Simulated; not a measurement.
# Ta2S4Sn2, r2SCAN with spin-orbit coupling: a self-consistent calculation at fixed positions

Program: an electronic-structure code (development build), plane waves with its own PAW datasets. The cell is strained, with displaced atoms. It was generated, and needn't be a real material.

## Input

Lengths are in Å, energies in eV and positions fractional. Keys for the starting density, mixing and convergence are left out.

```yaml
crystal:
  lattice:
    - [1.716586, 2.938412, -0.00239]
    - [-1.659434, 2.905415, -0.010672]
    - [0.043697, -0.039788, 17.476026]
  atoms:
    - { symbol: Ta, position: [0.370315, 0.311297, 0.25254] }
    - { symbol: Ta, position: [0.647208, 0.662623, 0.729498] }
    - { symbol: S, position: [0.026884, 0.101179, 0.151894] }
    - { symbol: S, position: [0.987383, 0.008804, 0.655323] }
    - { symbol: S, position: [0.95346, 0.012451, 0.350618] }
    - { symbol: S, position: [0.961842, 0.985708, 0.853035] }
    - { symbol: Sn, position: [0.913727, 0.009209, 0.009932] }
    - { symbol: Sn, position: [0.051868, 0.002805, 0.476453] }
kpoints:
  mp_grid: { grid: [6, 6, 1], shift: [0.0, 0.5, 0.0] }
magnetization:
  noncollinear: true
  spin_orbit: true
scf:
  occupations: { method: fermi_dirac }
hamiltonian:
  pseudopotentials: { kind: paw_fr }
  xc: r2scan
basis:
  ecutwfc: 500
```

## Result

- Free energy: -35523.1539 eV per cell, -4440.3942 eV per atom (its zero depends on the PAW datasets)
- Energy extrapolated to zero smearing: -35523.1046 eV per cell
- Valence electrons: 78
- k-points at the start of the run: 18
- Spin: spinor wavefunctions, with every site's spin moment under 0.01 μB

Electrons near each atom are the smooth valence density's integral over a sphere (radii in Å: Ta 1.40, S 1.32, Sn 1.40). The spheres may overlap, only waves up to 11 Å⁻¹ are summed, and the values aren't ionic charges.

| Atom | Electrons |
|---|---|
| Ta 1 | 11.07 |
| Ta 2 | 11.24 |
| S 3 | 5.47 |
| S 4 | 5.75 |
| S 5 | 5.67 |
| S 6 | 5.17 |
| Sn 7 | 12.10 |
| Sn 8 | 12.32 |

Long-wave Fourier components of the smooth valence density, as the integral over the cell of the density times exp(-iG·r), in electrons:

| h k l | d, Å | Re | Im |
|---|---|---|---|
| 0 0 1 | 17.476 | -1.52 | -2.93 |
| 0 0 2 | 8.738 | -5.03 | -0.20 |
| 0 0 3 | 5.825 | 5.43 | -6.49 |
| 0 0 4 | 4.369 | 22.8 | 8.01 |
| 0 0 5 | 3.495 | -3.97 | -10.5 |
| 1 0 0 | 2.948 | 16.0 | 3.14 |
| 1 1 0 | 2.921 | 18.5 | 0.43 |
| 0 0 6 | 2.913 | 10.2 | -1.61 |
| 1 0 1 | 2.908 | -10.0 | 4.61 |
| 1 0 -1 | 2.906 | 9.88 | 6.43 |
| 0 1 0 | 2.898 | 19.4 | -2.62 |
| 1 1 -1 | 2.884 | -9.95 | 6.65 |
| 1 1 1 | 2.879 | 8.91 | 5.37 |
| 0 1 -1 | 2.862 | 12.5 | 0.70 |

This state isn't known to be the ground state.
